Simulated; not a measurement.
# Os2O2Cs6, r2SCAN: a self-consistent calculation at fixed positions

Program: an electronic-structure code (development build), plane waves with its own PAW datasets. The cell is a known structure type with other elements put in, at an estimated volume. It was generated, and needn't be a real material.

## Input

Lengths are in Å, energies in eV and positions fractional. Keys for the starting density, mixing and convergence are left out.

```yaml
crystal:
  lattice:
    - [7.66296475, 0.0, 0.0]
    - [-3.83148238, 6.6363227, 0.0]
    - [0.0, 0.0, 6.90939035]
  atoms:
    - { symbol: Os, position: [0.6667, 0.3333, 0.25] }
    - { symbol: Os, position: [0.3334, 0.6667, 0.75] }
    - { symbol: O, position: [0.0, 0.0, 0.0] }
    - { symbol: O, position: [0.0, 0.0, 0.5] }
    - { symbol: Cs, position: [0.1598, 0.3196, 0.25] }
    - { symbol: Cs, position: [0.8402, 0.1598, 0.75] }
    - { symbol: Cs, position: [0.6804, 0.8402, 0.25] }
    - { symbol: Cs, position: [0.8402, 0.6804, 0.75] }
    - { symbol: Cs, position: [0.1598, 0.8402, 0.25] }
    - { symbol: Cs, position: [0.3196, 0.1598, 0.75] }
kpoints:
  mp_grid: { grid: [3, 3, 3], shift: [0.0, 0.0, 0.5] }
magnetization:
  spin_polarized: false
scf:
  occupations: { method: fermi_dirac, width: 0.1293 }
  lower_state_search: "off"
hamiltonian:
  pseudopotentials: { kind: paw }
  xc: r2scan
basis:
  ecutwfc: 500
```

## Result

- Free energy: -58035.7652 eV per cell, -5803.5765 eV per atom (its zero depends on the PAW datasets)
- Energy extrapolated to zero smearing: -58035.0414 eV per cell
- Valence electrons: 98
- k-points at the start of the run: 8
- Spin: not polarised

Electrons near each atom are the smooth valence density's integral over a sphere (radii in Å: Os 1.40, O 0.95, Cs 1.40). The spheres may overlap, only waves up to 11 Å⁻¹ are summed, and the values aren't ionic charges.

| Atom | Electrons |
|---|---|
| Os 1 | 14.36 |
| Os 2 | 14.36 |
| O 3 | 5.59 |
| O 4 | 5.59 |
| Cs 5 | 6.72 |
| Cs 6 | 6.72 |
| Cs 7 | 6.72 |
| Cs 8 | 6.72 |
| Cs 9 | 6.72 |
| Cs 10 | 6.72 |

Long-wave Fourier components of the smooth valence density, as its integral over the cell times exp(-iG·r), in electrons:

| h k l | d, Å | Re | Im |
|---|---|---|---|
| 0 1 0 | 6.636 | 6.70 | 0.00 |
| 1 0 0 | 6.636 | 6.69 | 0.00 |
| 1 -1 0 | 6.636 | 6.69 | 0.00 |
| 0 1 1 | 4.786 | -13.2 | 0.00 |
| 0 1 -1 | 4.786 | 13.2 | 0.00 |
| 1 0 1 | 4.786 | 13.2 | -0.01 |
| 1 0 -1 | 4.786 | -13.2 | 0.01 |
| 1 -1 1 | 4.786 | -13.2 | 0.01 |
| 1 -1 -1 | 4.786 | 13.2 | -0.01 |
| 1 1 0 | 3.832 | 24.3 | -0.01 |
| 1 -2 0 | 3.832 | 24.3 | -0.01 |
| 2 -1 0 | 3.832 | 24.3 | -0.01 |
| 0 0 2 | 3.455 | -33.6 | 0.00 |
| 0 2 0 | 3.318 | -10.8 | 0.00 |

This state isn't known to be the ground state.
